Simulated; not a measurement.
# Cl2O2Sc2, r2SCAN: a self-consistent calculation at fixed positions

Program: an electronic-structure code (development build), plane waves with its own PAW datasets. The cell is a known structure type with other elements put in, at an estimated volume, with no exact symmetry. It was generated, and needn't be a real material.

## Input

Lengths are in Å, energies in eV and positions fractional. Keys for the starting density, mixing and convergence are left out.

```yaml
crystal:
  lattice:
    - [3.53465783, -0.0334083, 0.03071403]
    - [-0.03720793, 3.871103, -0.0882284]
    - [0.07526079, -0.1941154, 8.70112569]
  atoms:
    - { symbol: Cl, position: [0.225892, 0.224443, 0.173051] }
    - { symbol: Cl, position: [0.753658, 0.733825, 0.828313] }
    - { symbol: O, position: [0.756801, 0.756652, 0.460233] }
    - { symbol: O, position: [0.209159, 0.254881, 0.525085] }
    - { symbol: Sc, position: [0.751541, 0.270279, 0.402291] }
    - { symbol: Sc, position: [0.253694, 0.786948, 0.610203] }
kpoints:
  mp_grid: { grid: [5, 5, 2], shift: [0.5, 0.5, 0.0] }
magnetization:
  spin_polarized: false
scf:
  occupations: { method: fermi_dirac, width: 0.0357 }
  lower_state_search: "off"
hamiltonian:
  pseudopotentials: { kind: paw }
  xc: r2scan
basis:
  ecutwfc: 500
```

## Result

- Free energy: -7599.1700 eV per cell, -1266.5283 eV per atom (its zero depends on the PAW datasets)
- Energy extrapolated to zero smearing: -7599.1700 eV per cell
- Valence electrons: 48
- k-points at the start of the run: 26
- Spin: not polarised

Electrons near each atom are the smooth valence density's integral over a sphere (radii in Å: Cl 1.28, O 0.95, Sc 1.40). The spheres may overlap, only waves up to 11 Å⁻¹ are summed, and the values aren't ionic charges.

| Atom | Electrons |
|---|---|
| Cl 1 | 6.21 |
| Cl 2 | 6.21 |
| O 3 | 5.82 |
| O 4 | 5.84 |
| Sc 5 | 10.13 |
| Sc 6 | 9.75 |

Long-wave Fourier components of the smooth valence density, as its integral over the cell times exp(-iG·r), in electrons:

| h k l | d, Å | Re | Im |
|---|---|---|---|
| 0 0 1 | 8.694 | -21.1 | -0.02 |
| 0 0 2 | 4.347 | 8.20 | 0.60 |
| 0 1 0 | 3.868 | 1.07 | -0.12 |
| 0 1 -1 | 3.594 | 13.7 | 0.12 |
| 1 0 0 | 3.534 | 2.18 | 0.23 |
| 0 1 1 | 3.476 | -14.2 | 1.01 |
| 1 0 1 | 3.293 | 1.92 | -0.82 |
| 1 0 -1 | 3.255 | -4.00 | 0.07 |
| 0 1 -2 | 2.956 | -2.71 | 1.41 |
| 0 0 3 | 2.898 | -9.41 | -1.49 |
| 0 1 2 | 2.827 | 2.64 | -3.83 |
| 1 0 2 | 2.765 | -18.8 | 0.31 |
| 1 0 -2 | 2.720 | 20.1 | 1.10 |
| 1 -1 0 | 2.633 | 2.81 | -0.97 |

This state isn't known to be the ground state.
